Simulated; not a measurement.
# Tl3F6Mo, r2SCAN: a self-consistent calculation at fixed positions

Program: an electronic-structure code (development build), plane waves with its own PAW datasets. The cell is a known structure type with other elements put in, then strained and with its atoms displaced. It was generated, and needn't be a real material.

## Input

Lengths are in Å, energies in eV and positions fractional. Keys for the starting density, mixing and convergence are left out.

```yaml
crystal:
  lattice:
    - [-0.073012, 4.472594, 4.382583]
    - [4.283737, -0.00648, 4.316051]
    - [4.275236, 4.397561, 0.002021]
  atoms:
    - { symbol: Tl, position: [0.491682, 0.49135, 0.518783] }
    - { symbol: Tl, position: [0.244357, 0.246, 0.255146] }
    - { symbol: Tl, position: [0.750533, 0.751679, 0.751921] }
    - { symbol: F, position: [0.792735, 0.207943, 0.2128] }
    - { symbol: F, position: [0.205204, 0.788434, 0.224591] }
    - { symbol: F, position: [0.21908, 0.787091, 0.777623] }
    - { symbol: F, position: [0.792221, 0.217581, 0.773869] }
    - { symbol: F, position: [0.211694, 0.206303, 0.787727] }
    - { symbol: F, position: [0.777025, 0.77009, 0.22133] }
    - { symbol: Mo, position: [0.003221, 0.004182, 0.996051] }
kpoints:
  mp_grid: { grid: [4, 4, 4], shift: [0.0, 0.5, 0.0] }
magnetization:
  spin_polarized: false
scf:
  occupations: { method: fermi_dirac }
  lower_state_search: "off"
hamiltonian:
  pseudopotentials: { kind: paw }
  xc: r2scan
basis:
  ecutwfc: 500
```

## Result

- Free energy: -44202.7010 eV per cell, -4420.2701 eV per atom (its zero depends on the PAW datasets)
- Energy extrapolated to zero smearing: -44202.5145 eV per cell
- Valence electrons: 95
- k-points at the start of the run: 32
- Spin: not polarised

Electrons near each atom are the smooth valence density's integral over a sphere (radii in Å: Tl 1.40, F 0.96, Mo 1.40). The spheres may overlap, only waves up to 11 Å⁻¹ are summed, and the values aren't ionic charges.

| Atom | Electrons |
|---|---|
| Tl 1 | 11.26 |
| Tl 2 | 11.13 |
| Tl 3 | 11.13 |
| F 4 | 6.83 |
| F 5 | 6.78 |
| F 6 | 6.81 |
| F 7 | 6.78 |
| F 8 | 6.86 |
| F 9 | 6.76 |
| Mo 10 | 14.16 |

Long-wave Fourier components of the smooth valence density, as its integral over the cell times exp(-iG·r), in electrons:

| h k l | d, Å | Re | Im |
|---|---|---|---|
| 1 0 0 | 5.125 | 10.3 | -0.70 |
| 0 1 0 | 5.021 | 9.71 | -0.59 |
| 1 1 1 | 5.011 | 8.19 | 0.13 |
| 0 0 1 | 5.010 | 7.89 | 1.42 |
| 1 0 1 | 4.437 | 14.5 | -0.60 |
| 1 1 0 | 4.348 | 14.4 | -1.53 |
| 0 1 1 | 4.315 | 14.7 | -0.43 |
| 2 1 1 | 3.130 | 20.6 | -1.30 |
| 1 -1 0 | 3.123 | 21.0 | -0.03 |
| 1 0 -1 | 3.085 | 20.0 | 1.47 |
| 0 1 -1 | 3.082 | 19.7 | 0.30 |
| 1 1 2 | 3.065 | 19.6 | -0.96 |
| 1 2 1 | 3.040 | 19.9 | -2.00 |
| 2 0 1 | 2.693 | -1.68 | -0.19 |

This state isn't known to be the ground state.
